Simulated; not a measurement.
# TbB2Co3, r2SCAN with spin-orbit coupling: a self-consistent calculation at fixed positions

Program: an electronic-structure code (development build), plane waves with its own PAW datasets. The cell is strained, with displaced atoms. It was generated, and needn't be a real material.

## Input

Lengths are in Å, energies in eV and positions fractional. Keys for the starting density, mixing and convergence are left out.

```yaml
crystal:
  lattice:
    - [5.07679, -0.001325, -0.004144]
    - [-2.539542, 4.393316, -0.000987]
    - [-0.002471, -0.002106, 3.044352]
  atoms:
    - { symbol: Tb, position: [0.9425, 0.977698, 0.941312], spin: 6, spin_axis: [-0.00081, -0.00069, 1.0] }
    - { symbol: B, position: [0.30798, 0.660924, 0.060586] }
    - { symbol: B, position: [0.670328, 0.321033, 0.983077] }
    - { symbol: Co, position: [0.469844, 0.926868, 0.50446], spin: -3, spin_axis: [-0.00081, -0.00069, 1.0] }
    - { symbol: Co, position: [0.545448, 0.46704, 0.56463], spin: 3, spin_axis: [-0.00081, -0.00069, 1.0] }
    - { symbol: Co, position: [0.000585, 0.531166, 0.491226], spin: -3, spin_axis: [-0.00081, -0.00069, 1.0] }
kpoints:
  mp_grid: { grid: [4, 4, 6], shift: [0.0, 0.0, 0.5] }
magnetization:
  noncollinear: true
  spin_orbit: true
scf:
  occupations: { method: fermi_dirac }
hamiltonian:
  pseudopotentials: { kind: paw_fr }
  xc: r2scan
basis:
  ecutwfc: 500
```

## Result

- Free energy: -25640.8145 eV per cell, -4273.4691 eV per atom (its zero depends on the PAW datasets)
- Energy extrapolated to zero smearing: -25640.7501 eV per cell
- Valence electrons: 76
- k-points at the start of the run: 96
- Spin: spinor wavefunctions
- Total spin moment of the cell: about (0.0, 0.0, 5.0) μB

Electrons near each atom are the smooth valence density's integral over a sphere (radii in Å: Tb 1.40, B 1.15, Co 1.39). The spheres may overlap, only waves up to 11 Å⁻¹ are summed, and the values aren't ionic charges. The spin moments are the program's own, under a smooth weight round each atom that overlaps its neighbours', so an atom can show some of a neighbour's spin and they needn't add up to the total.

| Atom | Electrons | Spin moment (x, y, z), μB |
|---|---|---|
| Tb 1 | 16.98 | -0.01, 0.00, 5.89 |
| B 2 | 3.28 | 0.00, 0.00, -0.02 |
| B 3 | 3.27 | 0.00, 0.00, -0.03 |
| Co 4 | 17.58 | 0.00, 0.00, -0.38 |
| Co 5 | 17.52 | 0.00, 0.00, -0.58 |
| Co 6 | 17.63 | 0.00, 0.00, -0.39 |

Long-wave Fourier components of the smooth valence density, as its integral over the cell times exp(-iG·r), in electrons:

| h k l | d, Å | Re | Im |
|---|---|---|---|
| 1 -1 0 | 4.397 | -3.88 | -2.67 |
| 1 0 0 | 4.395 | -1.93 | 6.38 |
| 0 1 0 | 4.393 | -3.18 | 8.33 |
| 0 0 1 | 3.044 | -23.5 | 8.51 |
| 2 -1 0 | 2.538 | 2.20 | 10.7 |
| 1 -2 0 | 2.537 | 5.17 | 20.2 |
| 1 1 0 | 2.536 | 1.66 | -0.61 |
| 1 0 -1 | 2.505 | 20.5 | 4.38 |
| 0 1 -1 | 2.504 | 18.4 | -4.12 |
| 1 -1 -1 | 2.504 | 19.1 | -1.94 |
| 1 -1 1 | 2.502 | 22.3 | 14.0 |
| 0 1 1 | 2.501 | 20.2 | -3.87 |
| 1 0 1 | 2.500 | 14.6 | 0.55 |
| 2 -2 0 | 2.198 | 31.3 | -6.62 |

This state isn't known to be the ground state. An open f shell has many self-consistent states, and a run often ends in a higher one.
